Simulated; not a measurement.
# CuCoP2O7, r2SCAN +U: a self-consistent calculation at fixed positions

Program: an electronic-structure code (development build), plane waves with its own PAW datasets. The cell is strained, with displaced atoms. It was generated, and needn't be a real material.

## Input

Lengths are in Å, energies in eV and positions fractional. Keys for the starting density, mixing and convergence are left out.

```yaml
crystal:
  lattice:
    - [1.763103, -4.362269, -0.068388]
    - [2.600276, 2.211103, 4.241985]
    - [-2.686586, -2.119764, 4.265376]
  atoms:
    - { symbol: Cu, position: [0.721081, 0.926401, 0.526083] }
    - { symbol: Co, position: [0.715932, 0.308211, 0.926133] }
    - { symbol: P, position: [0.299116, 0.380471, 0.433016] }
    - { symbol: P, position: [0.159005, 0.806027, 0.026474] }
    - { symbol: O, position: [0.005081, 0.260877, 0.589478] }
    - { symbol: O, position: [0.477201, 0.277421, 0.267838] }
    - { symbol: O, position: [0.495346, 0.53543, 0.577119] }
    - { symbol: O, position: [0.23172, 0.517847, 0.142596] }
    - { symbol: O, position: [0.466594, 0.00758, 0.853567] }
    - { symbol: O, position: [0.969735, 0.668171, 0.850464] }
    - { symbol: O, position: [0.963519, 0.999741, 0.120154] }
kpoints:
  mp_grid: { grid: [4, 4, 4], shift: [0.5, 0.5, 0.5] }
magnetization:
  spin_polarized: true
scf:
  occupations: { method: fermi_dirac }
hamiltonian:
  pseudopotentials: { kind: paw }
  xc: r2scan
  hubbard:
    projectors: all-electron-ortho-atomic
    sites:
      - { species: Co, l: d, u_eff: 4.66 }
      - { species: Cu, l: d, u_eff: 2.05 }
basis:
  ecutwfc: 500
```

## Result

- Free energy: -17258.3956 eV per cell, -1568.9451 eV per atom (its zero depends on the PAW datasets)
- Energy extrapolated to zero smearing: -17258.3878 eV per cell
- Valence electrons: 88
- k-points at the start of the run: 32
- Spin: collinear
- Total spin moment of the cell: about 2.0 μB

Electrons near each atom are the smooth valence density's integral over a sphere (radii in Å: Cu 1.40, Co 1.39, P 1.39, O 0.95). The spheres may overlap, only waves up to 11 Å⁻¹ are summed, and the values aren't ionic charges. The spin moments are the program's own, from other spheres that don't overlap.

| Atom | Electrons | Spin moment, μB |
|---|---|---|
| Cu 1 | 17.98 | -0.70 |
| Co 2 | 16.28 | 2.60 |
| P 3 | 10.25 | 0.00 |
| P 4 | 7.78 | 0.00 |
| O 5 | 6.03 | -0.03 |
| O 6 | 6.10 | 0.01 |
| O 7 | 5.87 | -0.05 |
| O 8 | 5.87 | 0.01 |
| O 9 | 5.85 | -0.04 |
| O 10 | 5.86 | 0.01 |
| O 11 | 5.73 | -0.07 |

Long-wave Fourier components of the smooth valence density, as its integral over the cell times exp(-iG·r), in electrons:

| h k l | d, Å | Re | Im |
|---|---|---|---|
| 0 0 1 | 5.210 | 0.74 | 8.46 |
| 0 1 0 | 5.143 | 4.69 | -10.1 |
| 1 0 0 | 4.490 | -4.80 | 20.0 |
| 0 1 1 | 4.252 | -10.6 | -6.33 |
| 1 -1 0 | 3.909 | -2.74 | 8.33 |
| 1 0 1 | 3.843 | -6.49 | -5.20 |
| 0 1 -1 | 3.262 | -7.56 | -9.55 |
| 1 -1 -1 | 3.136 | -22.7 | -15.3 |
| 1 -1 1 | 3.117 | -18.4 | -37.1 |
| 1 0 -1 | 3.084 | 17.5 | -4.91 |
| 1 1 1 | 3.041 | 25.6 | -7.86 |
| 1 1 0 | 3.024 | 5.36 | 18.8 |
| 0 1 2 | 2.613 | 14.5 | -1.34 |
| 0 0 2 | 2.605 | 18.5 | -0.89 |

This state isn't known to be the ground state.
